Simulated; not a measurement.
# O3PNSH2, a composed functional: a self-consistent calculation at fixed positions

Program: an electronic-structure code (development build), plane waves with its own PAW datasets. The system is an isolated atom, molecule or cluster in a periodic box.

## Input

Lengths are in Å, energies in eV and positions fractional. Keys for the starting density, mixing and convergence are left out.

```yaml
crystal:
  lattice:
    - [12.013208, 0.0, 0.0]
    - [0.0, 14.96377, 0.0]
    - [0.0, 0.0, 10.97723]
  atoms:
    - { symbol: O, position: [0.439441051, 0.328739776, 0.581915803], spin: 1.0 }
    - { symbol: O, position: [0.499469841, 0.365740153, 0.493832191] }
    - { symbol: P, position: [0.574379508, 0.464828986, 0.563780509], spin: 1.0 }
    - { symbol: "N", position: [0.565578781, 0.532136854, 0.445692156] }
    - { symbol: S, position: [0.426868748, 0.555827222, 0.418084197] }
    - { symbol: O, position: [0.403378903, 0.622164433, 0.541883631] }
    - { symbol: H, position: [0.596621097, 0.590590419, 0.472453593] }
    - { symbol: H, position: [0.451930901, 0.671260224, 0.528477559] }
kpoints:
  mp_grid: { grid: [1, 1, 1], shift: [0.0, 0.0, 0.0] }
magnetization:
  spin_polarized: true
scf:
  occupations: { method: fermi_dirac, width: 0.0187 }
hamiltonian:
  pseudopotentials: { kind: paw }
  xc: { exchange: r2scan, correlation: pbesol }
basis:
  ecutwfc: 500
```

## Result

- Free energy: -3788.9842 eV per cell, -473.6230 eV per atom (its zero depends on the PAW datasets)
- Energy extrapolated to zero smearing: -3788.9842 eV per cell
- Valence electrons: 36
- k-points at the start of the run: 1
- Spin: collinear
- Total spin moment of the cell: about 0.0 μB

Electrons near each atom are the smooth valence density's integral over a sphere (radii in Å: O 0.95, P 1.39, N 1.02, S 1.32, H 0.66). The spheres may overlap, only waves up to 11 Å⁻¹ are summed, and the values aren't ionic charges. The spin moments are the program's own, from other spheres that don't overlap.

| Atom | Electrons | Spin moment, μB |
|---|---|---|
| O 1 | 5.70 | -0.40 |
| O 2 | 5.80 | -0.21 |
| P 3 | 5.11 | 0.16 |
| N 4 | 5.46 | 0.02 |
| S 5 | 5.90 | 0.02 |
| O 6 | 5.91 | 0.00 |
| H 7 | 1.01 | 0.00 |
| H 8 | 1.11 | 0.00 |

Long-wave Fourier components of the smooth valence density, as its integral over the cell times exp(-iG·r), in electrons:

| h k l | d, Å | Re | Im |
|---|---|---|---|
| 0 1 0 | 14.964 | -27.2 | -2.48 |
| 1 0 0 | 12.013 | -31.5 | -3.97 |
| 0 0 1 | 10.977 | -32.0 | 1.65 |
| 1 1 0 | 9.368 | 25.0 | 4.73 |
| 1 -1 0 | 9.368 | 22.4 | -1.43 |
| 0 1 1 | 8.851 | 27.0 | 2.29 |
| 0 1 -1 | 8.851 | 21.3 | 2.04 |
| 1 0 1 | 8.104 | 29.0 | 2.09 |
| 1 0 -1 | 8.104 | 27.3 | 4.83 |
| 0 2 0 | 7.482 | 8.34 | -0.17 |
| 1 1 1 | 7.126 | -25.0 | -4.67 |
| 1 1 -1 | 7.126 | -19.5 | -3.63 |
| 1 -1 1 | 7.126 | -17.3 | 1.48 |
| 1 -1 -1 | 7.126 | -22.3 | 1.19 |

This state isn't known to be the ground state.
